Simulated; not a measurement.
# As2S2Nd2, r2SCAN +U: a self-consistent calculation at fixed positions

Program: an electronic-structure code (development build), plane waves with its own PAW datasets. The cell is a known structure type with other elements put in, at an estimated volume. It was generated, and needn't be a real material.

## Input

Lengths are in Å, energies in eV and positions fractional. Keys for the starting density, mixing and convergence are left out.

```yaml
crystal:
  lattice:
    - [4.047336, 0.0, 0.0]
    - [0.0, 4.047336, 0.0]
    - [0.0, 0.0, 8.523016]
  atoms:
    - { symbol: As, position: [0.0, 0.0, 0.0] }
    - { symbol: As, position: [0.5, 0.5, 0.0] }
    - { symbol: S, position: [0.5, 0.0, 0.6334] }
    - { symbol: S, position: [0.0, 0.5, 0.3666] }
    - { symbol: Nd, position: [0.5, 0.0, 0.2888] }
    - { symbol: Nd, position: [0.0, 0.5, 0.7112] }
kpoints:
  mp_grid: { grid: [5, 5, 2], shift: [0.5, 0.5, 0.5] }
magnetization:
  spin_polarized: false
scf:
  occupations: { method: fermi_dirac, width: 0.0108 }
hamiltonian:
  pseudopotentials: { kind: paw }
  xc: r2scan
  hubbard:
    projectors: all-electron-ortho-atomic
    sites: [{ species: As, l: p, u_eff: 4.97 }]
basis:
  ecutwfc: 500
```

## Result

- Free energy: -26228.5702 eV per cell, -4371.4284 eV per atom (its zero depends on the PAW datasets)
- Energy extrapolated to zero smearing: -26228.5626 eV per cell
- Valence electrons: 70
- k-points at the start of the run: 25 (the crystal's symmetry wasn't imposed)
- Spin: not polarised

Electrons near each atom are the smooth valence density's integral over a sphere (radii in Å: As 1.40, S 1.32, Nd 1.40). The spheres may overlap, only waves up to 11 Å⁻¹ are summed, and the values aren't ionic charges.

| Atom | Electrons |
|---|---|
| As 1 | 13.94 |
| As 2 | 13.94 |
| S 3 | 5.37 |
| S 4 | 5.37 |
| Nd 5 | 11.40 |
| Nd 6 | 11.40 |

Eigenvalues of the Hubbard occupation matrices (for one spin):

- As 1 4p: 0.46 0.46 0.76
- As 2 4p: 0.46 0.46 0.76

Long-wave Fourier components of the smooth valence density, as the integral over the cell of the density times exp(-iG·r), in electrons:

| h k l | d, Å | Re | Im |
|---|---|---|---|
| 0 0 1 | 8.523 | 15.0 | 0.00 |
| 0 0 2 | 4.261 | 7.00 | 0.00 |
| 0 1 1 | 3.656 | 0.00 | -10.3 |
| 0 1 -1 | 3.656 | 0.00 | 10.3 |
| 1 0 1 | 3.656 | 0.00 | 10.3 |
| 1 0 -1 | 3.656 | 0.00 | -10.3 |
| 0 1 2 | 2.935 | 0.00 | 0.78 |
| 0 1 -2 | 2.935 | 0.00 | -0.79 |
| 1 0 2 | 2.935 | 0.00 | -0.78 |
| 1 0 -2 | 2.935 | 0.00 | 0.79 |
| 1 1 0 | 2.862 | 2.46 | 0.00 |
| 1 -1 0 | 2.862 | 2.46 | 0.00 |
| 0 0 3 | 2.841 | 30.8 | 0.00 |
| 1 1 1 | 2.713 | 24.5 | 0.00 |

This state isn't known to be the ground state. Spin polarisation was switched off, and a magnetic state may lie much lower.
